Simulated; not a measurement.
# Sn3Nd, r2SCAN: a self-consistent calculation at fixed positions

Program: an electronic-structure code (development build), plane waves with its own PAW datasets. The cell is a known structure type with other elements put in, then strained and with its atoms displaced. It was generated, and needn't be a real material.

## Input

Lengths are in Å, energies in eV and positions fractional. Keys for the starting density, mixing and convergence are left out.

```yaml
crystal:
  lattice:
    - [4.766504, 0.00343, -0.01191]
    - [0.00343, 4.757742, -0.018374]
    - [-0.01191, -0.018374, 4.669107]
  atoms:
    - { symbol: Sn, position: [0.015559, 0.509665, 0.522442] }
    - { symbol: Sn, position: [0.50073, 0.016177, 0.522838] }
    - { symbol: Sn, position: [0.490871, 0.464358, 0.989384] }
    - { symbol: Nd, position: [0.005439, 0.977508, 0.014076] }
kpoints:
  mp_grid: { grid: [4, 4, 4], shift: [0.0, 0.0, 0.5] }
magnetization:
  spin_polarized: false
scf:
  occupations: { method: fermi_dirac }
  lower_state_search: standard
hamiltonian:
  pseudopotentials: { kind: paw }
  xc: r2scan
basis:
  ecutwfc: 500
```

## Result

- Free energy: -25460.5804 eV per cell, -6365.1451 eV per atom (its zero depends on the PAW datasets)
- Energy extrapolated to zero smearing: -25460.4429 eV per cell
- Valence electrons: 56
- k-points at the start of the run: 32
- Spin: not polarised

Electrons near each atom are the smooth valence density's integral over a sphere (radii in Å: Sn 1.40, Nd 1.40). The spheres may overlap, only waves up to 11 Å⁻¹ are summed, and the values aren't ionic charges.

| Atom | Electrons |
|---|---|
| Sn 1 | 12.23 |
| Sn 2 | 12.24 |
| Sn 3 | 12.24 |
| Nd 4 | 11.55 |

Long-wave Fourier components of the smooth valence density, as the integral over the cell of the density times exp(-iG·r), in electrons:

| h k l | d, Å | Re | Im |
|---|---|---|---|
| 1 0 0 | 4.766 | -1.04 | -1.99 |
| 0 1 0 | 4.758 | -0.86 | -1.46 |
| 0 0 1 | 4.669 | -0.88 | 2.93 |
| 1 1 0 | 3.370 | -1.78 | 5.63 |
| 1 -1 0 | 3.365 | -1.75 | -3.33 |
| 0 1 -1 | 3.345 | -1.68 | 0.61 |
| 1 0 -1 | 3.344 | -1.65 | 1.30 |
| 1 0 1 | 3.327 | -1.42 | -1.20 |
| 0 1 1 | 3.320 | -1.16 | -1.76 |
| 1 1 -1 | 2.744 | 28.0 | 2.85 |
| 1 -1 1 | 2.732 | 27.8 | -3.91 |
| 1 -1 -1 | 2.727 | 27.6 | 0.32 |
| 1 1 1 | 2.721 | 27.0 | -1.38 |
| 2 0 0 | 2.383 | 23.8 | -0.91 |

This state isn't known to be the ground state. Spin polarisation was switched off, and a magnetic state may lie much lower.
